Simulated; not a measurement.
# Sn6Gd2, r2SCAN: a self-consistent calculation at fixed positions

Program: an electronic-structure code (development build), plane waves with its own PAW datasets. The cell matches entry 1522913 of the Crystallography Open Database, at 1.028 times its volume per atom.

## Input

Lengths are in Å, energies in eV and positions fractional. Keys for the starting density, mixing and convergence are left out.

```yaml
crystal:
  lattice:
    - [-4.39540703, 0.0, 0.0]
    - [0.0, -2.22227831, 11.12375466]
    - [0.0, 2.22227831, 11.12375466]
  atoms:
    - { symbol: Sn, position: [0.5, 0.905, 0.905] }
    - { symbol: Sn, position: [0.0, 0.265, 0.265] }
    - { symbol: Gd, position: [0.5, 0.775, 0.775], spin: 7.0 }
    - { symbol: Sn, position: [0.5, 0.155, 0.155] }
    - { symbol: Gd, position: [0.0, 0.0, 0.0], spin: -7.0 }
    - { symbol: Sn, position: [0.0, 0.632, 0.632] }
    - { symbol: Sn, position: [0.5, 0.54, 0.54] }
    - { symbol: Sn, position: [0.0, 0.394, 0.394] }
kpoints:
  mp_grid: { grid: [4, 4, 4], shift: [0.0, 0.5, 0.5] }
magnetization:
  spin_polarized: true
scf:
  occupations: { method: fermi_dirac }
hamiltonian:
  pseudopotentials: { kind: paw }
  xc: r2scan
basis:
  ecutwfc: 500
```

## Result

- Free energy: -54926.0388 eV per cell, -6865.7549 eV per atom (its zero depends on the PAW datasets)
- Energy extrapolated to zero smearing: -54925.9628 eV per cell
- Valence electrons: 120
- k-points at the start of the run: 18
- Spin: collinear
- Total spin moment of the cell: about 0.0 μB

Electrons near each atom are the smooth valence density's integral over a sphere (radii in Å: Sn 1.40, Gd 1.40). The spheres may overlap, only waves up to 11 Å⁻¹ are summed, and the values aren't ionic charges. The spin moments are the program's own, from other spheres that don't overlap.

| Atom | Electrons | Spin moment, μB |
|---|---|---|
| Sn 1 | 12.40 | 0.01 |
| Sn 2 | 12.39 | -0.03 |
| Gd 3 | 15.71 | 7.08 |
| Sn 4 | 12.17 | 0.02 |
| Gd 5 | 15.73 | -7.13 |
| Sn 6 | 12.22 | 0.00 |
| Sn 7 | 12.28 | 0.02 |
| Sn 8 | 12.23 | -0.01 |

Long-wave Fourier components of the smooth valence density, as the integral over the cell of the density times exp(-iG·r), in electrons:

| h k l | d, Å | Re | Im |
|---|---|---|---|
| 0 1 1 | 11.124 | 1.40 | 1.08 |
| 0 2 2 | 5.562 | 5.24 | 0.49 |
| 1 0 0 | 4.395 | 0.03 | 0.00 |
| 0 0 1 | 4.358 | 3.57 | 3.80 |
| 0 1 0 | 4.358 | 3.57 | 3.80 |
| 1 1 1 | 4.088 | 7.61 | 2.53 |
| 1 -1 -1 | 4.088 | 7.61 | -2.53 |
| 0 1 2 | 3.812 | 2.51 | 9.61 |
| 0 2 1 | 3.812 | 2.51 | 9.61 |
| 0 3 3 | 3.708 | -6.32 | 7.53 |
| 1 2 2 | 3.449 | 2.08 | 4.50 |
| 1 -2 -2 | 3.449 | 2.08 | -4.50 |
| 0 2 3 | 3.144 | 17.7 | 12.2 |
| 0 3 2 | 3.144 | 17.7 | 12.2 |

This state isn't known to be the ground state.
